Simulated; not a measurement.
# Y2C2I2, PBE: a self-consistent calculation at fixed positions

Program: an electronic-structure code (development build), plane waves with its own PAW datasets. The cell is strained, with displaced atoms. It was generated, and needn't be a real material.

## Input

Lengths are in Å, energies in eV and positions fractional. Keys for the starting density, mixing and convergence are left out.

```yaml
crystal:
  lattice:
    - [0.062325, 3.922487, -0.049094]
    - [3.602136, -1.903417, 0.015597]
    - [0.574222, 0.140769, -10.448906]
  atoms:
    - { symbol: "Y", position: [0.200677, 0.304422, 0.863456] }
    - { symbol: "Y", position: [0.884434, 0.74577, 0.141812] }
    - { symbol: C, position: [0.444594, 0.833519, 0.982689] }
    - { symbol: C, position: [0.56383, 0.140139, 0.027425] }
    - { symbol: I, position: [0.230802, 0.348516, 0.336613] }
    - { symbol: I, position: [0.834584, 0.705662, 0.662369] }
kpoints:
  mp_grid: { grid: [5, 5, 2], shift: [0.0, 0.0, 0.0] }
magnetization:
  spin_polarized: false
scf:
  occupations: { method: fermi_dirac }
  lower_state_search: "off"
hamiltonian:
  pseudopotentials: { kind: paw }
  xc: pbe
basis:
  ecutwfc: 420
```

## Result

- Free energy: -23229.6621 eV per cell, -3871.6103 eV per atom (its zero depends on the PAW datasets)
- Energy extrapolated to zero smearing: -23229.6419 eV per cell
- Valence electrons: 64
- k-points at the start of the run: 26
- Spin: not polarised

Electrons near each atom are the smooth valence density's integral over a sphere (radii in Å: Y 1.40, C 1.06, I 1.40). The spheres may overlap, only waves up to 11 Å⁻¹ are summed, and the values aren't ionic charges.

| Atom | Electrons |
|---|---|
| Y 1 | 8.90 |
| Y 2 | 8.87 |
| C 3 | 4.41 |
| C 4 | 4.38 |
| I 5 | 15.16 |
| I 6 | 15.15 |

Long-wave Fourier components of the smooth valence density, as its integral over the cell times exp(-iG·r), in electrons:

| h k l | d, Å | Re | Im |
|---|---|---|---|
| 0 0 1 | 10.445 | 3.79 | -0.51 |
| 0 0 2 | 5.223 | -9.16 | -0.42 |
| 0 1 0 | 3.626 | -9.31 | 2.34 |
| 1 0 0 | 3.493 | 8.45 | -3.13 |
| 0 1 1 | 3.487 | -2.41 | 0.84 |
| 0 0 3 | 3.482 | 17.2 | 0.27 |
| 1 -1 0 | 3.406 | 20.2 | -1.03 |
| 0 1 -1 | 3.367 | 15.1 | -1.95 |
| 1 0 1 | 3.363 | -14.6 | 1.32 |
| 1 0 -1 | 3.264 | 5.31 | -2.10 |
| 1 -1 -1 | 3.243 | -13.4 | 0.02 |
| 1 -1 1 | 3.233 | -0.42 | 0.60 |
| 0 1 2 | 3.061 | 32.1 | -5.36 |
| 1 0 2 | 2.973 | 17.2 | -4.68 |

This state isn't known to be the ground state.
